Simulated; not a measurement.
# Fe2Ti2O6, PBE +U: a self-consistent calculation at fixed positions

Program: an electronic-structure code (development build), plane waves with its own PAW datasets. The cell matches entry 9006335 of the Crystallography Open Database, at 1.047 times its volume per atom.

## Input

Lengths are in Å, energies in eV and positions fractional. Keys for the starting density, mixing and convergence are left out.

```yaml
crystal:
  lattice:
    - [2.60097328, 1.50167175, 4.65710345]
    - [-2.60097328, 1.50167175, 4.65710345]
    - [0.0, -3.0033435, 4.65710345]
  atoms:
    - { symbol: Fe, position: [0.2871, 0.2871, 0.2871] }
    - { symbol: Fe, position: [0.7871, 0.7871, 0.7871] }
    - { symbol: Ti, position: [0.0, 0.0, 0.0] }
    - { symbol: Ti, position: [0.5, 0.5, 0.5] }
    - { symbol: O, position: [0.109, 0.3638, 0.7195] }
    - { symbol: O, position: [0.7195, 0.109, 0.3638] }
    - { symbol: O, position: [0.3638, 0.7195, 0.109] }
    - { symbol: O, position: [0.2195, 0.8638, 0.609] }
    - { symbol: O, position: [0.8638, 0.609, 0.2195] }
    - { symbol: O, position: [0.609, 0.2195, 0.8638] }
kpoints:
  mp_grid: { grid: [4, 4, 4], shift: [0.0, 0.0, 0.0] }
magnetization:
  spin_polarized: true
scf:
  occupations: { method: fermi_dirac }
hamiltonian:
  pseudopotentials: { kind: paw }
  xc: pbe
  hubbard:
    projectors: all-electron-ortho-atomic
    sites:
      - { species: Fe, l: d, u_eff: 4.01 }
      - { species: Ti, l: d, u_eff: 3.72 }
basis:
  ecutwfc: 420
```

## Result

- Free energy: -17363.3585 eV per cell, -1736.3359 eV per atom (its zero depends on the PAW datasets)
- Energy extrapolated to zero smearing: -17363.3585 eV per cell
- Valence electrons: 92
- k-points at the start of the run: 36 (the crystal's symmetry wasn't imposed)
- Spin: collinear
- Total spin moment of the cell: about 0.0 μB

Electrons near each atom are the smooth valence density's integral over a sphere (radii in Å: Fe 1.40, Ti 1.40, O 0.95). The spheres may overlap, only waves up to 11 Å⁻¹ are summed, and the values aren't ionic charges. The spin moments are the program's own, from other spheres that don't overlap.

| Atom | Electrons | Spin moment, μB |
|---|---|---|
| Fe 1 | 15.37 | -3.40 |
| Fe 2 | 15.37 | 3.40 |
| Ti 3 | 11.57 | 0.03 |
| Ti 4 | 11.57 | -0.03 |
| O 5 | 5.74 | 0.00 |
| O 6 | 5.74 | 0.00 |
| O 7 | 5.74 | -0.01 |
| O 8 | 5.74 | 0.00 |
| O 9 | 5.74 | 0.00 |
| O 10 | 5.74 | 0.01 |

Long-wave Fourier components of the smooth valence density, as its integral over the cell times exp(-iG·r), in electrons:

| h k l | d, Å | Re | Im |
|---|---|---|---|
| 0 1 1 | 3.786 | -2.33 | 13.4 |
| 1 0 1 | 3.786 | -2.39 | 13.4 |
| 1 1 0 | 3.786 | -2.33 | 13.4 |
| 1 2 1 | 2.760 | 22.6 | -18.0 |
| 2 1 1 | 2.760 | 22.6 | -17.9 |
| 1 1 2 | 2.760 | 22.6 | -17.9 |
| 1 -1 0 | 2.601 | 22.0 | 0.00 |
| 0 1 -1 | 2.601 | 22.0 | 0.00 |
| 1 0 -1 | 2.601 | 21.8 | 0.00 |
| 1 2 2 | 2.375 | -0.01 | 0.02 |
| 2 2 1 | 2.375 | 0.01 | -0.02 |
| 2 2 2 | 2.329 | -8.27 | 4.22 |
| 0 2 1 | 2.271 | -16.2 | -6.21 |
| 2 0 1 | 2.271 | 16.2 | 6.20 |

This state isn't known to be the ground state.
